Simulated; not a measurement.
# AgNMn3, r2SCAN: a self-consistent calculation at fixed positions

Program: an electronic-structure code (development build), plane waves with its own PAW datasets. The cell is a slab in vacuum. It was generated, and needn't be a real material.

## Input

Lengths are in Å, energies in eV and positions fractional. Keys for the starting density, mixing and convergence are left out.

```yaml
crystal:
  lattice:
    - [3.957183, 0.0, 0.0]
    - [0.154246, 3.926909, 0.0]
    - [0.0, 0.0, 11.369222]
  atoms:
    - { symbol: Ag, position: [0.975298, 0.031915, 0.0865] }
    - { symbol: "N", position: [0.54675, 0.421591, 0.269289] }
    - { symbol: Mn, position: [0.99053, 0.495462, 0.252956] }
    - { symbol: Mn, position: [0.510171, 0.933763, 0.28335] }
    - { symbol: Mn, position: [0.486718, 0.538819, 0.084618] }
kpoints:
  mp_grid: { grid: [5, 5, 1], shift: [0.0, 0.0, 0.0] }
magnetization:
  spin_polarized: false
scf:
  occupations: { method: methfessel_paxton, width: 0.0161 }
  lower_state_search: "off"
hamiltonian:
  pseudopotentials: { kind: paw }
  xc: r2scan
basis:
  ecutwfc: 500
```

## Result

- Free energy: -19692.4114 eV per cell, -3938.4823 eV per atom (its zero depends on the PAW datasets)
- Energy extrapolated to zero smearing: -19692.4114 eV per cell
- Valence electrons: 69
- k-points at the start of the run: 13
- Spin: not polarised

Electrons near each atom are the smooth valence density's integral over a sphere (radii in Å: Ag 1.40, N 1.02, Mn 1.40). The spheres may overlap, only waves up to 11 Å⁻¹ are summed, and the values aren't ionic charges.

| Atom | Electrons |
|---|---|
| Ag 1 | 18.10 |
| N 2 | 4.96 |
| Mn 3 | 14.80 |
| Mn 4 | 14.56 |
| Mn 5 | 14.14 |

Long-wave Fourier components of the smooth valence density, as its integral over the cell times exp(-iG·r), in electrons:

| h k l | d, Å | Re | Im |
|---|---|---|---|
| 0 0 1 | 11.369 | 24.4 | -50.5 |
| 0 0 2 | 5.685 | -15.6 | -19.6 |
| 1 0 0 | 3.954 | -0.81 | 3.99 |
| 0 1 0 | 3.927 | -1.44 | 2.56 |
| 0 0 3 | 3.790 | 7.54 | -1.44 |
| 1 0 1 | 3.735 | 8.16 | 2.63 |
| 1 0 -1 | 3.735 | 1.68 | -1.11 |
| 0 1 1 | 3.712 | 3.39 | 2.21 |
| 0 1 -1 | 3.712 | -1.54 | -3.81 |
| 1 0 2 | 3.246 | 3.77 | -8.72 |
| 1 0 -2 | 3.246 | 2.89 | 5.17 |
| 0 1 2 | 3.231 | 4.38 | -1.57 |
| 0 1 -2 | 3.231 | 7.17 | -2.68 |
| 1 1 0 | 2.843 | 5.74 | -5.85 |

This state isn't known to be the ground state.
